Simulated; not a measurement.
# Dy2O2Br2, r2SCAN +U: a self-consistent calculation at fixed positions

Program: an electronic-structure code (development build), plane waves with its own PAW datasets. The cell is a known structure type with other elements put in, at an estimated volume. It was generated, and needn't be a real material.

## Input

Lengths are in Å, energies in eV and positions fractional. Keys for the starting density, mixing and convergence are left out.

```yaml
crystal:
  lattice:
    - [3.993203, 0.0, 0.0]
    - [0.0, 3.993203, 0.0]
    - [0.0, 0.0, 7.573864]
  atoms:
    - { symbol: Dy, position: [0.0, 0.5, 0.16] }
    - { symbol: Dy, position: [0.5, 0.0, 0.84] }
    - { symbol: O, position: [0.0, 0.0, 0.0] }
    - { symbol: O, position: [0.5, 0.5, 0.0] }
    - { symbol: Br, position: [0.0, 0.5, 0.64] }
    - { symbol: Br, position: [0.5, 0.0, 0.36] }
kpoints:
  mp_grid: { grid: [5, 5, 3], shift: [0.5, 0.5, 0.0] }
magnetization:
  spin_polarized: true
scf:
  occupations: { method: gaussian, width: 0.0346 }
hamiltonian:
  pseudopotentials: { kind: paw }
  xc: r2scan
  hubbard:
    projectors: all-electron-ortho-atomic
    sites: [{ species: Dy, l: f, u: 6.14, j: 0.78 }]
    double_counting: amf
basis:
  ecutwfc: 500
```

## Result

- Free energy: -27988.1493 eV per cell, -4664.6915 eV per atom (its zero depends on the PAW datasets)
- Energy extrapolated to zero smearing: -27988.1493 eV per cell
- Valence electrons: 66
- k-points at the start of the run: 38 (the crystal's symmetry wasn't imposed)
- Spin: collinear
- Total spin moment of the cell: about -2.0 μB

Electrons near each atom are the smooth valence density's integral over a sphere (radii in Å: Dy 1.40, O 0.95, Br 1.40). The spheres may overlap, only waves up to 11 Å⁻¹ are summed, and the values aren't ionic charges. The spin moments are the program's own, from other spheres that don't overlap.

| Atom | Electrons | Spin moment, μB |
|---|---|---|
| Dy 1 | 17.61 | -0.99 |
| Dy 2 | 17.61 | -0.99 |
| O 3 | 5.73 | 0.01 |
| O 4 | 5.73 | 0.01 |
| Br 5 | 6.15 | 0.00 |
| Br 6 | 6.15 | 0.00 |

Long-wave Fourier components of the smooth valence density, as its integral over the cell times exp(-iG·r), in electrons:

| h k l | d, Å | Re | Im |
|---|---|---|---|
| 0 0 1 | 7.574 | 23.3 | 0.00 |
| 0 0 2 | 3.787 | -3.31 | 0.00 |
| 0 1 1 | 3.532 | 0.00 | 17.5 |
| 0 1 -1 | 3.532 | 0.00 | -17.5 |
| 1 0 1 | 3.532 | 0.00 | -17.5 |
| 1 0 -1 | 3.532 | 0.00 | 17.5 |
| 1 1 0 | 2.824 | -20.1 | 0.00 |
| 1 -1 0 | 2.824 | -20.1 | 0.00 |
| 0 1 2 | 2.748 | 0.00 | 25.9 |
| 0 1 -2 | 2.748 | 0.00 | -25.9 |
| 1 0 2 | 2.748 | 0.00 | -25.9 |
| 1 0 -2 | 2.748 | 0.00 | 25.9 |
| 1 1 1 | 2.646 | -0.99 | 0.04 |
| 1 1 -1 | 2.646 | -0.99 | -0.04 |

This state isn't known to be the ground state. An open f shell has many self-consistent states, and a run often ends in a higher one.
